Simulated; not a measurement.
# Cm2As2, r2SCAN: a self-consistent calculation at fixed positions

Program: an electronic-structure code (development build), plane waves with its own PAW datasets. The cell is a known structure type with other elements put in, at an estimated volume. It was generated, and needn't be a real material.

## Input

Lengths are in Å, energies in eV and positions fractional. Keys for the starting density, mixing and convergence are left out.

```yaml
crystal:
  lattice:
    - [2.93876004, 2.93876004, 0.0]
    - [-2.93876004, 2.93876004, 0.0]
    - [0.0, 0.0, 5.87752009]
  atoms:
    - { symbol: Cm, position: [0.0, 0.0, 0.0], spin: 7.0 }
    - { symbol: Cm, position: [0.5, 0.5, 0.5], spin: 7.0 }
    - { symbol: As, position: [0.0, 0.0, 0.5] }
    - { symbol: As, position: [0.5, 0.5, 0.0] }
kpoints:
  mp_grid: { grid: [4, 4, 3], shift: [0.5, 0.5, 0.0] }
magnetization:
  spin_polarized: true
scf:
  occupations: { method: fermi_dirac, width: 0.0219 }
hamiltonian:
  pseudopotentials: { kind: paw }
  xc: r2scan
basis:
  ecutwfc: 500
```

## Result

- Free energy: -42134.4397 eV per cell, -10533.6099 eV per atom (its zero depends on the PAW datasets)
- Energy extrapolated to zero smearing: -42134.4383 eV per cell
- Valence electrons: 66
- k-points at the start of the run: 6
- Spin: collinear
- Total spin moment of the cell: about 14.0 μB

Electrons near each atom are the smooth valence density's integral over a sphere (radii in Å: Cm 1.40, As 1.40). The spheres may overlap, only waves up to 11 Å⁻¹ are summed, and the values aren't ionic charges. The spin moments are the program's own, from other spheres that don't overlap.

| Atom | Electrons | Spin moment, μB |
|---|---|---|
| Cm 1 | 15.33 | 6.79 |
| Cm 2 | 15.33 | 6.79 |
| As 3 | 14.34 | -0.12 |
| As 4 | 14.34 | -0.12 |

Long-wave Fourier components of the smooth valence density, as its integral over the cell times exp(-iG·r), in electrons:

| h k l | d, Å | Re | Im |
|---|---|---|---|
| 0 1 1 | 3.393 | -0.54 | 0.00 |
| 0 1 -1 | 3.393 | -0.54 | 0.00 |
| 1 0 1 | 3.393 | -0.54 | 0.00 |
| 1 0 -1 | 3.393 | -0.54 | 0.00 |
| 0 0 2 | 2.939 | 38.7 | 0.00 |
| 1 1 0 | 2.939 | 38.7 | 0.00 |
| 1 -1 0 | 2.939 | 38.7 | 0.00 |
| 1 1 2 | 2.078 | 26.5 | 0.00 |
| 1 1 -2 | 2.078 | 26.5 | 0.00 |
| 1 -1 2 | 2.078 | 26.5 | 0.00 |
| 1 -1 -2 | 2.078 | 26.5 | 0.00 |
| 0 2 0 | 2.078 | 26.5 | 0.00 |
| 2 0 0 | 2.078 | 26.5 | 0.00 |
| 0 1 3 | 1.772 | -3.77 | 0.00 |

This state isn't known to be the ground state. An open f shell has many self-consistent states, and a run often ends in a higher one.
